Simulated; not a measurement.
# Er3Pt3Ge3, PBE: a self-consistent calculation at fixed positions

Program: an electronic-structure code (development build), plane waves with its own PAW datasets. The cell is a known structure type with other elements put in, then strained and with its atoms displaced. It was generated, and needn't be a real material.

## Input

Lengths are in Å, energies in eV and positions fractional. Keys for the starting density, mixing and convergence are left out.

```yaml
crystal:
  lattice:
    - [7.111908, 0.036396, -0.08134]
    - [-3.524434, 5.985651, 0.013115]
    - [-0.048065, -0.018802, 4.117829]
  atoms:
    - { symbol: Er, position: [0.391752, 0.010238, 0.072084] }
    - { symbol: Er, position: [0.600284, 0.578694, 0.972973] }
    - { symbol: Er, position: [0.064247, 0.426803, 0.902344] }
    - { symbol: Pt, position: [0.754856, 0.02015, 0.457175] }
    - { symbol: Pt, position: [0.248483, 0.227023, 0.416778] }
    - { symbol: Pt, position: [0.990775, 0.713424, 0.482474] }
    - { symbol: Ge, position: [0.670958, 0.32695, 0.46595] }
    - { symbol: Ge, position: [0.343092, 0.713608, 0.45434] }
    - { symbol: Ge, position: [0.921961, 0.944856, 0.028917] }
kpoints:
  mp_grid: { grid: [3, 3, 5], shift: [0.5, 0.5, 0.0] }
magnetization:
  spin_polarized: false
scf:
  occupations: { method: fermi_dirac }
  lower_state_search: "off"
hamiltonian:
  pseudopotentials: { kind: paw }
  xc: pbe
basis:
  ecutwfc: 420
```

## Result

- Free energy: -86717.6961 eV per cell, -9635.2996 eV per atom (its zero depends on the PAW datasets)
- Energy extrapolated to zero smearing: -86716.8833 eV per cell
- Valence electrons: 162
- k-points at the start of the run: 23
- Spin: not polarised

Electrons near each atom are the smooth valence density's integral over a sphere (radii in Å: Er 1.40, Pt 1.40, Ge 1.40). The spheres may overlap, only waves up to 11 Å⁻¹ are summed, and the values aren't ionic charges.

| Atom | Electrons |
|---|---|
| Er 1 | 20.30 |
| Er 2 | 20.16 |
| Er 3 | 20.07 |
| Pt 4 | 17.09 |
| Pt 5 | 16.96 |
| Pt 6 | 17.06 |
| Ge 7 | 13.27 |
| Ge 8 | 13.27 |
| Ge 9 | 13.31 |

Long-wave Fourier components of the smooth valence density, as its integral over the cell times exp(-iG·r), in electrons:

| h k l | d, Å | Re | Im |
|---|---|---|---|
| 1 0 0 | 6.146 | 1.55 | -1.04 |
| 1 -1 0 | 6.091 | 0.52 | -2.52 |
| 0 1 0 | 6.003 | 2.29 | 2.51 |
| 0 0 1 | 4.117 | -2.72 | -14.4 |
| 2 -1 0 | 3.555 | 0.07 | 23.8 |
| 1 1 0 | 3.503 | -8.51 | 1.96 |
| 1 -2 0 | 3.473 | -2.83 | -1.74 |
| 1 0 -1 | 3.460 | -0.13 | -13.7 |
| 1 -1 -1 | 3.435 | 21.6 | 4.65 |
| 0 1 -1 | 3.410 | -3.52 | 24.9 |
| 1 -1 1 | 3.387 | 2.48 | 0.19 |
| 1 0 1 | 3.382 | -9.52 | 8.71 |
| 0 1 1 | 3.381 | -5.99 | -17.4 |
| 2 0 0 | 3.073 | 2.76 | 0.48 |

This state isn't known to be the ground state.
